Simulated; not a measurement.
# Be2Sr2, PBE: a self-consistent calculation at fixed positions

Program: an electronic-structure code (development build), plane waves with its own PAW datasets. The cell is a known structure type with other elements put in, at an estimated volume. It was generated, and needn't be a real material.

## Input

Lengths are in Å, energies in eV and positions fractional. Keys for the starting density, mixing and convergence are left out.

```yaml
crystal:
  lattice:
    - [3.675699, 0.0, 0.0]
    - [-1.83785, 3.183253, 0.0]
    - [0.0, 0.0, 5.625081]
  atoms:
    - { symbol: Be, position: [0.0, 0.0, 0.0] }
    - { symbol: Be, position: [0.0, 0.0, 0.5] }
    - { symbol: Sr, position: [0.3333, 0.6667, 0.25] }
    - { symbol: Sr, position: [0.6666, 0.3333, 0.75] }
kpoints:
  mp_grid: { grid: [6, 6, 3], shift: [0.0, 0.0, 0.0] }
magnetization:
  spin_polarized: false
scf:
  occupations: { method: gaussian, width: 0.0221 }
  lower_state_search: "off"
hamiltonian:
  pseudopotentials: { kind: paw }
  xc: pbe
basis:
  ecutwfc: 420
```

## Result

- Free energy: -7265.2746 eV per cell, -1816.3187 eV per atom (its zero depends on the PAW datasets)
- Energy extrapolated to zero smearing: -7265.2736 eV per cell
- Valence electrons: 24
- k-points at the start of the run: 26
- Spin: not polarised

Electrons near each atom are the smooth valence density's integral over a sphere (radii in Å: Be 1.31, Sr 1.40). The spheres may overlap, only waves up to 11 Å⁻¹ are summed, and the values aren't ionic charges.

| Atom | Electrons |
|---|---|
| Be 1 | 2.05 |
| Be 2 | 2.05 |
| Sr 3 | 8.54 |
| Sr 4 | 8.54 |

Long-wave Fourier components of the smooth valence density, as its integral over the cell times exp(-iG·r), in electrons:

| h k l | d, Å | Re | Im |
|---|---|---|---|
| 0 1 0 | 3.183 | -3.49 | 0.00 |
| 1 -1 0 | 3.183 | -3.49 | 0.00 |
| 1 0 0 | 3.183 | -3.49 | 0.00 |
| 0 0 2 | 2.812 | -7.65 | 0.00 |
| 0 1 1 | 2.770 | 7.31 | 0.00 |
| 0 1 -1 | 2.770 | -7.31 | 0.00 |
| 1 0 1 | 2.770 | -7.31 | 0.00 |
| 1 0 -1 | 2.770 | 7.31 | 0.00 |
| 1 -1 1 | 2.770 | 7.31 | 0.00 |
| 1 -1 -1 | 2.770 | -7.31 | 0.00 |
| 0 1 2 | 2.108 | 2.70 | 0.00 |
| 0 1 -2 | 2.108 | 2.70 | 0.00 |
| 1 0 2 | 2.108 | 2.70 | 0.00 |
| 1 0 -2 | 2.108 | 2.70 | 0.00 |

This state isn't known to be the ground state.
